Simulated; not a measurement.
# Cu3VSb4, r2SCAN with spin-orbit coupling: a self-consistent calculation at fixed positions

Program: an electronic-structure code (development build), plane waves with its own PAW datasets. The cell is a known structure type with other elements put in, then strained and with its atoms displaced. It was generated, and needn't be a real material.

## Input

Lengths are in Å, energies in eV and positions fractional. Keys for the starting density, mixing and convergence are left out.

```yaml
crystal:
  lattice:
    - [5.742749, 0.027425, -0.001927]
    - [0.027425, 5.760078, 0.001118]
    - [-0.001927, 0.001118, 5.764309]
  atoms:
    - { symbol: Cu, position: [0.995864, 0.506365, 0.514579] }
    - { symbol: Cu, position: [0.489882, 0.013791, 0.493108] }
    - { symbol: Cu, position: [0.484317, 0.486362, 0.016508] }
    - { symbol: V, position: [0.523705, 0.494948, 0.481602] }
    - { symbol: Sb, position: [0.255285, 0.240034, 0.262727] }
    - { symbol: Sb, position: [0.234196, 0.759008, 0.744324] }
    - { symbol: Sb, position: [0.735593, 0.744985, 0.247715] }
    - { symbol: Sb, position: [0.741472, 0.246312, 0.732073] }
kpoints:
  mp_grid: { grid: [3, 3, 3], shift: [0.5, 0.0, 0.0] }
magnetization:
  noncollinear: true
  spin_orbit: true
scf:
  occupations: { method: fermi_dirac }
hamiltonian:
  pseudopotentials: { kind: paw_fr }
  xc: r2scan
basis:
  ecutwfc: 500
```

## Result

- Free energy: -48754.8722 eV per cell, -6094.3590 eV per atom (its zero depends on the PAW datasets)
- Energy extrapolated to zero smearing: -48754.7894 eV per cell
- Valence electrons: 130
- k-points at the start of the run: 14
- Spin: spinor wavefunctions, with every site's spin moment under 0.01 μB

Electrons near each atom are the smooth valence density's integral over a sphere (radii in Å: Cu 1.40, V 1.40, Sb 1.40). The spheres may overlap, only waves up to 11 Å⁻¹ are summed, and the values aren't ionic charges.

| Atom | Electrons |
|---|---|
| Cu 1 | 18.83 |
| Cu 2 | 18.99 |
| Cu 3 | 18.76 |
| V 4 | 12.64 |
| Sb 5 | 13.36 |
| Sb 6 | 13.17 |
| Sb 7 | 13.37 |
| Sb 8 | 13.36 |

Long-wave Fourier components of the smooth valence density, as its integral over the cell times exp(-iG·r), in electrons:

| h k l | d, Å | Re | Im |
|---|---|---|---|
| 0 0 1 | 5.764 | -31.4 | -2.34 |
| 0 1 0 | 5.760 | -27.4 | -2.68 |
| 1 0 0 | 5.743 | -29.5 | -0.66 |
| 1 1 0 | 4.086 | -6.46 | 2.08 |
| 0 1 1 | 4.075 | -6.44 | 2.76 |
| 0 1 -1 | 4.074 | -5.91 | 0.39 |
| 1 0 -1 | 4.070 | -5.99 | -9.14 |
| 1 0 1 | 4.067 | -6.15 | 4.62 |
| 1 -1 0 | 4.048 | -6.00 | -7.53 |
| 1 1 -1 | 3.334 | 38.1 | -31.7 |
| 1 1 1 | 3.333 | 33.2 | 38.1 |
| 1 -1 -1 | 3.314 | 36.0 | 46.7 |
| 1 -1 1 | 3.311 | 38.5 | -36.0 |
| 0 0 2 | 2.882 | 16.1 | -3.87 |

This state isn't known to be the ground state.
